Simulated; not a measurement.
# Cs2I6Au2, a composed functional: a self-consistent calculation at fixed positions

Program: an electronic-structure code (development build), plane waves with its own PAW datasets. The cell is a known structure type with other elements put in, at an estimated volume, with no exact symmetry. It was generated, and needn't be a real material.

## Input

Lengths are in Å, energies in eV and positions fractional. Keys for the starting density, mixing and convergence are left out.

```yaml
crystal:
  lattice:
    - [4.02833828, 7.14460822, -0.12167022]
    - [-3.97839257, 7.1157724, -0.16870255]
    - [0.03921663, -0.13978781, 6.71796482]
  atoms:
    - { symbol: Cs, position: [0.322606, 0.303984, 0.265107] }
    - { symbol: Cs, position: [0.671382, 0.667748, 0.772407] }
    - { symbol: I, position: [0.187129, 0.639209, 0.754633] }
    - { symbol: I, position: [0.31838, 0.881498, 0.296931] }
    - { symbol: I, position: [0.174649, 0.165528, 0.785307] }
    - { symbol: I, position: [0.844031, 0.303113, 0.246824] }
    - { symbol: I, position: [0.704042, 0.168426, 0.755853] }
    - { symbol: I, position: [0.805802, 0.825338, 0.254213] }
    - { symbol: Au, position: [0.993129, 0.030289, 0.001369] }
    - { symbol: Au, position: [0.025485, 0.998179, 0.549127] }
kpoints:
  mp_grid: { grid: [3, 3, 3], shift: [0.5, 0.0, 0.5] }
magnetization:
  spin_polarized: false
scf:
  occupations: { method: cold, width: 0.0271 }
  lower_state_search: "off"
hamiltonian:
  pseudopotentials: { kind: paw }
  xc: { exchange: slater, correlation: pbe }
basis:
  ecutwfc: 420
```

## Result

- Free energy: -80202.9187 eV per cell, -8020.2919 eV per atom (its zero depends on the PAW datasets)
- Energy extrapolated to zero smearing: -80202.9181 eV per cell
- Valence electrons: 158
- k-points at the start of the run: 14
- Spin: not polarised

Electrons near each atom are the smooth valence density's integral over a sphere (radii in Å: Cs 1.40, I 1.40, Au 1.40). The spheres may overlap, only waves up to 11 Å⁻¹ are summed, and the values aren't ionic charges.

| Atom | Electrons |
|---|---|
| Cs 1 | 6.65 |
| Cs 2 | 6.64 |
| I 3 | 14.99 |
| I 4 | 15.04 |
| I 5 | 15.10 |
| I 6 | 15.13 |
| I 7 | 15.12 |
| I 8 | 15.00 |
| Au 9 | 17.91 |
| Au 10 | 17.83 |

Long-wave Fourier components of the smooth valence density, as the integral over the cell of the density times exp(-iG·r), in electrons:

| h k l | d, Å | Re | Im |
|---|---|---|---|
| 1 1 0 | 7.125 | 38.3 | -9.85 |
| 1 0 0 | 7.002 | 43.6 | -1.99 |
| 0 1 0 | 6.958 | 46.8 | -8.69 |
| 0 0 1 | 6.713 | 0.95 | 5.16 |
| 1 1 -1 | 4.990 | 13.2 | -11.0 |
| 0 1 -1 | 4.907 | -12.2 | -4.89 |
| 1 0 -1 | 4.870 | -10.7 | 0.23 |
| 1 0 1 | 4.822 | 18.3 | 10.0 |
| 1 1 1 | 4.789 | -15.6 | 11.4 |
| 0 1 1 | 4.759 | 9.28 | -10.8 |
| 2 1 0 | 4.099 | 14.5 | -1.51 |
| 1 2 0 | 4.072 | 10.8 | -23.6 |
| 1 -1 0 | 4.003 | 14.4 | 5.87 |
| 2 2 0 | 3.563 | -1.55 | -6.15 |

This state isn't known to be the ground state.
